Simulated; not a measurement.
# Ni2TaSi, a composed functional: a self-consistent calculation at fixed positions

Program: an electronic-structure code (development build), plane waves with its own PAW datasets. The cell is a known structure type with other elements put in, then strained and with its atoms displaced. It was generated, and needn't be a real material.

## Input

Lengths are in Å, energies in eV and positions fractional. Keys for the starting density, mixing and convergence are left out.

```yaml
crystal:
  lattice:
    - [-0.008013, 2.952982, 2.963717]
    - [2.951535, -0.003564, 2.959268]
    - [2.956003, 2.953001, -0.008032]
  atoms:
    - { symbol: Ni, position: [0.24971, 0.267783, 0.224038] }
    - { symbol: Ni, position: [0.761241, 0.755232, 0.765981] }
    - { symbol: Ta, position: [0.468777, 0.497049, 0.530639] }
    - { symbol: Si, position: [0.97226, 0.022719, 0.004082] }
kpoints:
  mp_grid: { grid: [3, 3, 3], shift: [0, 0, 0] }
magnetization:
  spin_polarized: false
scf:
  occupations: { method: gaussian, width: 0.1453 }
hamiltonian:
  pseudopotentials: { kind: paw }
  xc:
    exchange: pbe
    correlation: pbe
    exx: [{ coeff: 0.291, omega: 0.929 }, { coeff: 0.09 }]
basis:
  ecutwfc: 420
```

## Result

The hybrid ran on the mesh above. Its free energy and density were then corrected to a 5×5×5 mesh, by adding the change that a PBE run showed between the two meshes.

- Free energy: -22244.9160 eV per cell, -5561.2290 eV per atom (its zero depends on the PAW datasets)
- Valence electrons: 53
- k-points at the start of the run: 14
- Spin: not polarised

Electrons near each atom are the smooth valence density's integral over a sphere (radii in Å: Ni 1.38, Ta 1.40, Si 1.40). The spheres may overlap, only waves up to 11 Å⁻¹ are summed, and the values aren't ionic charges.

| Atom | Electrons |
|---|---|
| Ni 1 | 18.21 |
| Ni 2 | 18.20 |
| Ta 3 | 11.38 |
| Si 4 | 3.64 |

Long-wave Fourier components of the smooth valence density, as its integral over the cell times exp(-iG·r), in electrons:

| h k l | d, Å | Re | Im |
|---|---|---|---|
| 0 0 1 | 3.422 | -2.08 | 1.55 |
| 1 0 0 | 3.422 | -4.86 | -1.25 |
| 0 1 0 | 3.415 | -7.18 | -0.28 |
| 1 1 1 | 3.410 | -9.73 | 0.12 |
| 1 1 0 | 2.966 | -19.8 | 4.37 |
| 0 1 1 | 2.958 | -19.8 | -0.19 |
| 1 0 1 | 2.955 | -19.5 | 0.27 |
| 1 0 -1 | 2.099 | 25.2 | -0.03 |
| 0 1 -1 | 2.094 | 25.1 | -1.48 |
| 2 1 1 | 2.092 | 25.1 | -1.56 |
| 1 -1 0 | 2.092 | 25.4 | 1.49 |
| 1 2 1 | 2.090 | 25.2 | -3.06 |
| 1 1 2 | 2.089 | 24.7 | -1.54 |
| 1 1 -1 | 1.790 | -5.07 | -0.71 |

This state isn't known to be the ground state.
